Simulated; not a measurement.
# O6Cu3LuBa2Hg, PBE: a self-consistent calculation at fixed positions

Program: an electronic-structure code (development build), plane waves with its own PAW datasets. The cell is a crystal's, with a point defect. It was generated, and needn't be a real material.

## Input

Lengths are in Å, energies in eV and positions fractional. Keys for the starting density, mixing and convergence are left out.

```yaml
crystal:
  lattice:
    - [4.058305, -0.015619, 0.012089]
    - [-0.015619, 4.059019, -0.012286]
    - [0.037277, -0.037886, 12.601361]
  atoms:
    - { symbol: O, position: [0.984105, 0.976228, 0.157542] }
    - { symbol: O, position: [0.987583, 0.948549, 0.861009] }
    - { symbol: Cu, position: [0.969028, 0.962872, 0.372614], spin: 1.0 }
    - { symbol: Cu, position: [0.019464, 0.003302, 0.628654], spin: -1.0 }
    - { symbol: Lu, position: [0.501333, 0.500519, 0.517108] }
    - { symbol: Ba, position: [0.487068, 0.513353, 0.221088] }
    - { symbol: Ba, position: [0.502507, 0.52528, 0.819689] }
    - { symbol: Cu, position: [0.958739, 0.057327, 0.99341], spin: 1.0 }
    - { symbol: O, position: [0.034055, 0.506888, 0.382776] }
    - { symbol: O, position: [0.527306, 0.021942, 0.382627] }
    - { symbol: O, position: [0.036566, 0.49885, 0.609599] }
    - { symbol: O, position: [0.523831, 0.025494, 0.620779] }
    - { symbol: Hg, position: [0.043263, 0.55479, 0.967106] }
kpoints:
  mp_grid: { grid: [5, 5, 2], shift: [0.0, 0.0, 0.5] }
magnetization:
  spin_polarized: true
scf:
  occupations: { method: cold, width: 0.0671 }
hamiltonian:
  pseudopotentials: { kind: paw }
  xc: pbe
basis:
  ecutwfc: 420
```

## Result

- Free energy: -63724.4126 eV per cell, -4901.8779 eV per atom (its zero depends on the PAW datasets)
- Energy extrapolated to zero smearing: -63724.4132 eV per cell
- Valence electrons: 158
- k-points at the start of the run: 25
- Spin: collinear
- Total spin moment of the cell: about 0.7 μB

Electrons near each atom are the smooth valence density's integral over a sphere (radii in Å: O 0.95, Cu 1.40, Lu 1.40, Ba 1.40, Hg 1.40). The spheres may overlap, only waves up to 11 Å⁻¹ are summed, and the values aren't ionic charges. The spin moments are the program's own, from other spheres that don't overlap.

| Atom | Electrons | Spin moment, μB |
|---|---|---|
| O 1 | 5.49 | 0.02 |
| O 2 | 5.73 | 0.01 |
| Cu 3 | 18.97 | 0.15 |
| Cu 4 | 18.69 | 0.18 |
| Lu 5 | 22.79 | 0.00 |
| Ba 6 | 7.35 | 0.00 |
| Ba 7 | 7.51 | 0.00 |
| Cu 8 | 20.33 | 0.02 |
| O 9 | 5.60 | 0.06 |
| O 10 | 5.61 | 0.05 |
| O 11 | 5.64 | 0.05 |
| O 12 | 5.62 | 0.04 |
| Hg 13 | 19.50 | 0.00 |

Long-wave Fourier components of the smooth valence density, as its integral over the cell times exp(-iG·r), in electrons:

| h k l | d, Å | Re | Im |
|---|---|---|---|
| 0 0 1 | 12.601 | -17.4 | 6.11 |
| 0 0 2 | 6.301 | 41.8 | 7.19 |
| 0 0 3 | 4.200 | 28.4 | 22.3 |
| 0 1 0 | 4.059 | 12.3 | 5.16 |
| 1 0 0 | 4.058 | 42.1 | 1.30 |
| 0 1 -1 | 3.870 | 0.56 | 3.42 |
| 1 0 1 | 3.869 | 33.8 | 1.68 |
| 0 1 1 | 3.857 | 3.45 | -4.09 |
| 1 0 -1 | 3.856 | 25.9 | -1.27 |
| 0 1 -2 | 3.421 | -6.72 | -0.38 |
| 1 0 2 | 3.421 | 8.48 | 9.39 |
| 0 1 2 | 3.403 | -20.3 | -4.91 |
| 1 0 -2 | 3.403 | 16.2 | -8.47 |
| 0 0 4 | 3.150 | -13.4 | 5.35 |

This state isn't known to be the ground state.
